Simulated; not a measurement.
# Ru4Co2Sc2, r2SCAN: a self-consistent calculation at fixed positions

Program: an electronic-structure code (development build), plane waves with its own PAW datasets. The cell is a known structure type with other elements put in, at an estimated volume. It was generated, and needn't be a real material.

## Input

Lengths are in Å, energies in eV and positions fractional. Keys for the starting density, mixing and convergence are left out.

```yaml
crystal:
  lattice:
    - [3.916967, 0.0, 0.0]
    - [1.958483, -4.633994, 0.0]
    - [0.0, 0.0, -6.274715]
  atoms:
    - { symbol: Ru, position: [0.364, 0.272, 0.05] }
    - { symbol: Ru, position: [0.636, 0.728, 0.55] }
    - { symbol: Ru, position: [0.636, 0.728, 0.95] }
    - { symbol: Ru, position: [0.364, 0.272, 0.45] }
    - { symbol: Co, position: [0.204, 0.592, 0.75] }
    - { symbol: Co, position: [0.796, 0.408, 0.25] }
    - { symbol: Sc, position: [0.915, 0.17, 0.75] }
    - { symbol: Sc, position: [0.085, 0.83, 0.25] }
kpoints:
  mp_grid: { grid: [5, 4, 3], shift: [0.5, 0.5, 0.0] }
magnetization:
  spin_polarized: false
scf:
  occupations: { method: fermi_dirac }
  lower_state_search: "off"
hamiltonian:
  pseudopotentials: { kind: paw }
  xc: r2scan
basis:
  ecutwfc: 500
```

## Result

- Free energy: -38107.1471 eV per cell, -4763.3934 eV per atom (its zero depends on the PAW datasets)
- Energy extrapolated to zero smearing: -38106.9982 eV per cell
- Valence electrons: 120
- k-points at the start of the run: 20
- Spin: not polarised

Electrons near each atom are the smooth valence density's integral over a sphere (radii in Å: Ru 1.40, Co 1.39, Sc 1.40). The spheres may overlap, only waves up to 11 Å⁻¹ are summed, and the values aren't ionic charges.

| Atom | Electrons |
|---|---|
| Ru 1 | 15.45 |
| Ru 2 | 15.45 |
| Ru 3 | 15.45 |
| Ru 4 | 15.45 |
| Co 5 | 17.43 |
| Co 6 | 17.43 |
| Sc 7 | 9.75 |
| Sc 8 | 9.75 |

Long-wave Fourier components of the smooth valence density, as its integral over the cell times exp(-iG·r), in electrons:

| h k l | d, Å | Re | Im |
|---|---|---|---|
| 0 1 0 | 4.634 | -23.8 | 0.00 |
| 0 1 1 | 3.728 | -16.1 | 0.00 |
| 0 1 -1 | 3.728 | 16.1 | 0.00 |
| 1 0 0 | 3.608 | -9.00 | 0.00 |
| 1 1 0 | 3.608 | -9.00 | 0.00 |
| 0 0 2 | 3.137 | -6.45 | 0.00 |
| 1 0 1 | 3.128 | 8.75 | 0.00 |
| 1 0 -1 | 3.128 | -8.75 | 0.00 |
| 1 1 1 | 3.128 | -8.75 | 0.00 |
| 1 1 -1 | 3.128 | 8.75 | 0.00 |
| 0 1 2 | 2.598 | 10.4 | 0.00 |
| 0 1 -2 | 2.598 | 10.4 | 0.00 |
| 1 2 0 | 2.426 | 8.36 | 0.00 |
| 1 -1 0 | 2.426 | 8.36 | 0.00 |

This state isn't known to be the ground state.
